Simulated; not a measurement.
# LaCo2B2CeP2O6H2, PBE: a self-consistent calculation at fixed positions

Program: an electronic-structure code (development build), plane waves with its own PAW datasets. The cell is a stack of two films. It was generated, and needn't be a real material.

## Input

Lengths are in Å, energies in eV and positions fractional. Keys for the starting density, mixing and convergence are left out.

```yaml
crystal:
  lattice:
    - [5.401832, -0.02273, 0.027012]
    - [0.02416, -5.940824, 0.027634]
    - [0.040464, -0.038948, 8.25239]
  atoms:
    - { symbol: La, position: [0.529721, 0.534348, 0.129703] }
    - { symbol: Co, position: [0.781589, 0.046791, 0.149434] }
    - { symbol: Co, position: [0.293099, 0.067254, 0.136436] }
    - { symbol: B, position: [0.017699, 0.347683, 0.197187] }
    - { symbol: B, position: [0.030726, 0.772347, 0.064746] }
    - { symbol: Ce, position: [0.095376, 0.589286, 0.642075] }
    - { symbol: P, position: [0.764629, 0.082837, 0.417883] }
    - { symbol: P, position: [0.364753, 0.108378, 0.869193] }
    - { symbol: O, position: [0.86997, 0.299892, 0.528736] }
    - { symbol: O, position: [0.840121, 0.590543, 0.880104] }
    - { symbol: O, position: [0.839996, 0.880665, 0.523954] }
    - { symbol: O, position: [0.294007, 0.595907, 0.402204] }
    - { symbol: O, position: [0.291984, 0.886436, 0.759929] }
    - { symbol: O, position: [0.294933, 0.330407, 0.761548] }
    - { symbol: H, position: [0.517488, 0.092405, 0.423854] }
    - { symbol: H, position: [0.623967, 0.085265, 0.845464] }
kpoints:
  mp_grid: { grid: [4, 3, 2], shift: [0.0, 0.5, 0.0] }
magnetization:
  spin_polarized: false
scf:
  occupations: { method: fermi_dirac, width: 0.047 }
  lower_state_search: "off"
hamiltonian:
  pseudopotentials: { kind: paw }
  xc: pbe
basis:
  ecutwfc: 420
```

## Result

- Free energy: -28335.8303 eV per cell, -1770.9894 eV per atom (its zero depends on the PAW datasets)
- Energy extrapolated to zero smearing: -28335.8039 eV per cell
- Valence electrons: 111
- k-points at the start of the run: 14
- Spin: not polarised

Electrons near each atom are the smooth valence density's integral over a sphere (radii in Å: La 1.40, Co 1.39, B 1.15, Ce 1.40, P 1.39, O 0.95, H 0.66). The spheres may overlap, only waves up to 11 Å⁻¹ are summed, and the values aren't ionic charges.

| Atom | Electrons |
|---|---|
| La 1 | 8.09 |
| Co 2 | 16.63 |
| Co 3 | 16.54 |
| B 4 | 2.22 |
| B 5 | 2.18 |
| Ce 6 | 9.37 |
| P 7 | 6.81 |
| P 8 | 6.40 |
| O 9 | 5.68 |
| O 10 | 5.44 |
| O 11 | 5.83 |
| O 12 | 5.48 |
| O 13 | 5.73 |
| O 14 | 5.81 |
| H 15 | 0.81 |
| H 16 | 0.75 |

Long-wave Fourier components of the smooth valence density, as its integral over the cell times exp(-iG·r), in electrons:

| h k l | d, Å | Re | Im |
|---|---|---|---|
| 0 0 1 | 8.252 | 11.0 | -12.2 |
| 0 1 0 | 5.941 | 14.6 | -5.54 |
| 1 0 0 | 5.402 | 4.82 | -4.83 |
| 0 1 1 | 4.843 | 5.00 | -24.9 |
| 0 1 -1 | 4.800 | 22.9 | 13.2 |
| 1 0 1 | 4.540 | -1.01 | 3.68 |
| 1 0 -1 | 4.499 | -21.2 | -9.76 |
| 0 0 2 | 4.126 | -5.36 | -28.7 |
| 1 1 0 | 4.013 | -2.66 | 9.45 |
| 1 -1 0 | 3.980 | -4.18 | 1.46 |
| 1 1 1 | 3.628 | -6.52 | -22.1 |
| 1 1 -1 | 3.590 | -8.22 | 1.38 |
| 1 -1 1 | 3.586 | 20.4 | -22.1 |
| 1 -1 -1 | 3.583 | -1.59 | -9.30 |

This state isn't known to be the ground state.
